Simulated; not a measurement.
# Pb4Fe4Ba, revPBE: a self-consistent calculation at fixed positions

Program: an electronic-structure code (development build), plane waves with its own PAW datasets. The system is an isolated atom, molecule or cluster in a periodic box.

## Input

Lengths are in Å, energies in eV and positions fractional. Keys for the starting density, mixing and convergence are left out.

```yaml
crystal:
  lattice:
    - [12.964071, 0.0, 0.0]
    - [0.0, 14.504472, 0.0]
    - [0.0, 0.0, 14.067254]
  atoms:
    - { symbol: Pb, position: [0.701429668, 0.466045549, 0.328899449] }
    - { symbol: Fe, position: [0.527716295, 0.381204504, 0.275155834], spin: 4 }
    - { symbol: Pb, position: [0.51362527, 0.733138376, 0.418718156] }
    - { symbol: Fe, position: [0.331580571, 0.642778218, 0.359074174], spin: 4 }
    - { symbol: Pb, position: [0.668818636, 0.348761815, 0.641409238] }
    - { symbol: Fe, position: [0.488736188, 0.266861624, 0.586067015], spin: 4 }
    - { symbol: Ba, position: [0.499430086, 0.501268404, 0.503623821] }
    - { symbol: Pb, position: [0.484312296, 0.624272985, 0.724844166] }
    - { symbol: Fe, position: [0.298570332, 0.53601791, 0.672774901], spin: 4 }
kpoints:
  mp_grid: { grid: [1, 1, 1], shift: [0.0, 0.0, 0.0] }
magnetization:
  spin_polarized: true
scf:
  occupations: { method: fermi_dirac, width: 0.0194 }
hamiltonian:
  pseudopotentials: { kind: paw }
  xc: revpbe
basis:
  ecutwfc: 420
```

## Result

- Free energy: -71544.2099 eV per cell, -7949.3567 eV per atom (its zero depends on the PAW datasets)
- Energy extrapolated to zero smearing: -71544.2099 eV per cell
- Valence electrons: 130
- k-points at the start of the run: 1
- Spin: collinear
- Total spin moment of the cell: about 0.0 μB

Electrons near each atom are the smooth valence density's integral over a sphere (radii in Å: Pb 1.40, Fe 1.40, Ba 1.40). The spheres may overlap, only waves up to 11 Å⁻¹ are summed, and the values aren't ionic charges. The spin moments are the program's own, from other spheres that don't overlap.

| Atom | Electrons | Spin moment, μB |
|---|---|---|
| Pb 1 | 11.94 | -0.15 |
| Fe 2 | 14.92 | 3.16 |
| Pb 3 | 11.91 | 0.19 |
| Fe 4 | 14.87 | -3.24 |
| Pb 5 | 11.93 | -0.17 |
| Fe 6 | 14.90 | 3.18 |
| Ba 7 | 7.35 | 0.01 |
| Pb 8 | 11.91 | 0.20 |
| Fe 9 | 14.88 | -3.23 |

Long-wave Fourier components of the smooth valence density, as its integral over the cell times exp(-iG·r), in electrons:

| h k l | d, Å | Re | Im |
|---|---|---|---|
| 0 1 0 | 14.505 | -79.9 | -1.23 |
| 0 0 1 | 14.067 | -71.4 | -0.09 |
| 1 0 0 | 12.964 | -90.1 | -2.43 |
| 0 1 1 | 10.098 | 45.6 | 1.78 |
| 0 1 -1 | 10.098 | 31.8 | -0.44 |
| 1 1 0 | 9.666 | 75.2 | 5.18 |
| 1 -1 0 | 9.666 | 22.6 | 0.34 |
| 1 0 1 | 9.533 | 60.2 | 2.54 |
| 1 0 -1 | 9.533 | 40.7 | 1.31 |
| 1 1 1 | 7.966 | -52.9 | -6.38 |
| 1 1 -1 | 7.966 | -20.2 | -0.34 |
| 1 -1 1 | 7.966 | -21.9 | -0.92 |
| 1 -1 -1 | 7.966 | 2.90 | -0.04 |
| 0 2 0 | 7.252 | -0.01 | -1.30 |

This state isn't known to be the ground state.
